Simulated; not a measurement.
# Pb2Si2La, PBE: a self-consistent calculation at fixed positions

Program: an electronic-structure code (development build), plane waves with its own PAW datasets. The cell is a known structure type with other elements put in, then strained and with its atoms displaced. It was generated, and needn't be a real material.

## Input

Lengths are in Å, energies in eV and positions fractional. Keys for the starting density, mixing and convergence are left out.

```yaml
crystal:
  lattice:
    - [0.087465, 4.201554, 0.005745]
    - [4.58468, 0.087465, -0.09095]
    - [2.448728, 2.137393, -5.79661]
  atoms:
    - { symbol: Pb, position: [0.706243, 0.329845, 0.489901] }
    - { symbol: Pb, position: [0.324978, 0.680246, 0.5103] }
    - { symbol: Si, position: [0.366794, 0.422579, 0.198597] }
    - { symbol: Si, position: [0.528728, 0.699806, 0.749617] }
    - { symbol: La, position: [0.015913, 0.078385, 0.939603] }
kpoints:
  mp_grid: { grid: [5, 4, 3], shift: [0.0, 0.0, 0.0] }
magnetization:
  spin_polarized: false
scf:
  occupations: { method: fermi_dirac }
  lower_state_search: "off"
hamiltonian:
  pseudopotentials: { kind: paw }
  xc: pbe
basis:
  ecutwfc: 420
```

## Result

- Free energy: -31326.2345 eV per cell, -6265.2469 eV per atom (its zero depends on the PAW datasets)
- Energy extrapolated to zero smearing: -31326.1874 eV per cell
- Valence electrons: 47
- k-points at the start of the run: 31
- Spin: not polarised

Electrons near each atom are the smooth valence density's integral over a sphere (radii in Å: Pb 1.40, Si 1.40, La 1.40). The spheres may overlap, only waves up to 11 Å⁻¹ are summed, and the values aren't ionic charges.

| Atom | Electrons |
|---|---|
| Pb 1 | 12.66 |
| Pb 2 | 12.95 |
| Si 3 | 3.27 |
| Si 4 | 4.01 |
| La 5 | 8.29 |

Long-wave Fourier components of the smooth valence density, as its integral over the cell times exp(-iG·r), in electrons:

| h k l | d, Å | Re | Im |
|---|---|---|---|
| 0 0 1 | 5.751 | -14.6 | 3.20 |
| 0 1 1 | 4.313 | 10.6 | -0.18 |
| 0 1 0 | 4.198 | -6.00 | -1.61 |
| 1 0 0 | 3.949 | -4.31 | -1.09 |
| 1 0 1 | 3.940 | 11.4 | -0.34 |
| 1 1 1 | 3.158 | -8.95 | 1.38 |
| 1 -1 0 | 3.035 | -4.83 | 3.60 |
| 0 1 2 | 2.998 | -0.38 | 1.20 |
| 0 1 -1 | 2.884 | 10.7 | -3.66 |
| 0 0 2 | 2.875 | 15.1 | 2.00 |
| 1 0 -1 | 2.837 | 8.02 | -1.99 |
| 1 0 2 | 2.826 | -2.85 | 3.67 |
| 1 1 2 | 2.797 | 17.4 | -1.10 |
| 1 1 0 | 2.740 | 16.4 | -3.71 |

This state isn't known to be the ground state.
